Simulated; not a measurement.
# Cd2Ho, a composed functional: a self-consistent calculation at fixed positions

Program: an electronic-structure code (development build), plane waves with its own PAW datasets. The cell is a known structure type with other elements put in, at an estimated volume. It was generated, and needn't be a real material.

## Input

Lengths are in Å, energies in eV and positions fractional. Keys for the starting density, mixing and convergence are left out.

```yaml
crystal:
  lattice:
    - [2.38575005, 4.13224051, 0.0]
    - [-2.38575005, 4.13224051, 0.0]
    - [0.0, 0.0, 3.44128139]
  atoms:
    - { symbol: Cd, position: [0.3333, 0.3334, 0.5] }
    - { symbol: Cd, position: [0.6666, 0.6667, 0.5] }
    - { symbol: Ho, position: [0.0, 0.0, 0.0], spin: 4.0 }
kpoints:
  mp_grid: { grid: [3, 3, 3], shift: [0, 0, 0] }
magnetization:
  spin_polarized: true
scf:
  occupations: { method: fermi_dirac }
hamiltonian:
  pseudopotentials: { kind: paw }
  xc:
    exchange: pbe
    correlation: pbe
    exx: { coeff: 0.104, omega: 0.246 }
basis:
  ecutwfc: 420
```

## Result

The hybrid ran on the mesh above. Its free energy and density were then corrected to a 4×4×5 mesh, by adding the change that a PBE run showed between the two meshes.

- Free energy: -27832.1141 eV per cell, -9277.3714 eV per atom (its zero depends on the PAW datasets)
- Valence electrons: 61
- Spin: collinear
- Total spin moment of the cell: about 4.1 μB

Electrons near each atom are the smooth valence density's integral over a sphere (radii in Å: Cd 1.40, Ho 1.40). The spheres may overlap, only waves up to 11 Å⁻¹ are summed, and the values aren't ionic charges. The spin moments are the program's own, from other spheres that don't overlap.

| Atom | Electrons | Spin moment, μB |
|---|---|---|
| Cd 1 | 18.94 | 0.01 |
| Cd 2 | 18.94 | 0.01 |
| Ho 3 | 18.78 | 4.05 |

Long-wave Fourier components of the smooth valence density, as its integral over the cell times exp(-iG·r), in electrons:

| h k l | d, Å | Re | Im |
|---|---|---|---|
| 1 1 0 | 4.132 | 0.06 | 0.00 |
| 0 1 0 | 4.132 | 0.06 | 0.01 |
| 1 0 0 | 4.132 | 0.05 | -0.01 |
| 0 0 1 | 3.441 | -14.8 | 0.00 |
| 1 1 1 | 2.644 | 24.4 | 0.00 |
| 1 1 -1 | 2.644 | 24.4 | 0.00 |
| 0 1 1 | 2.644 | 24.4 | 0.00 |
| 0 1 -1 | 2.644 | 24.4 | 0.00 |
| 1 0 1 | 2.644 | 24.4 | 0.00 |
| 1 0 -1 | 2.644 | 24.4 | 0.00 |
| 1 2 0 | 2.386 | 33.4 | -0.01 |
| 2 1 0 | 2.386 | 33.4 | 0.01 |
| 1 -1 0 | 2.386 | 33.4 | 0.01 |
| 2 2 0 | 2.066 | 0.16 | 0.00 |

This state isn't known to be the ground state. An open f shell has many self-consistent states, and a run often ends in a higher one.
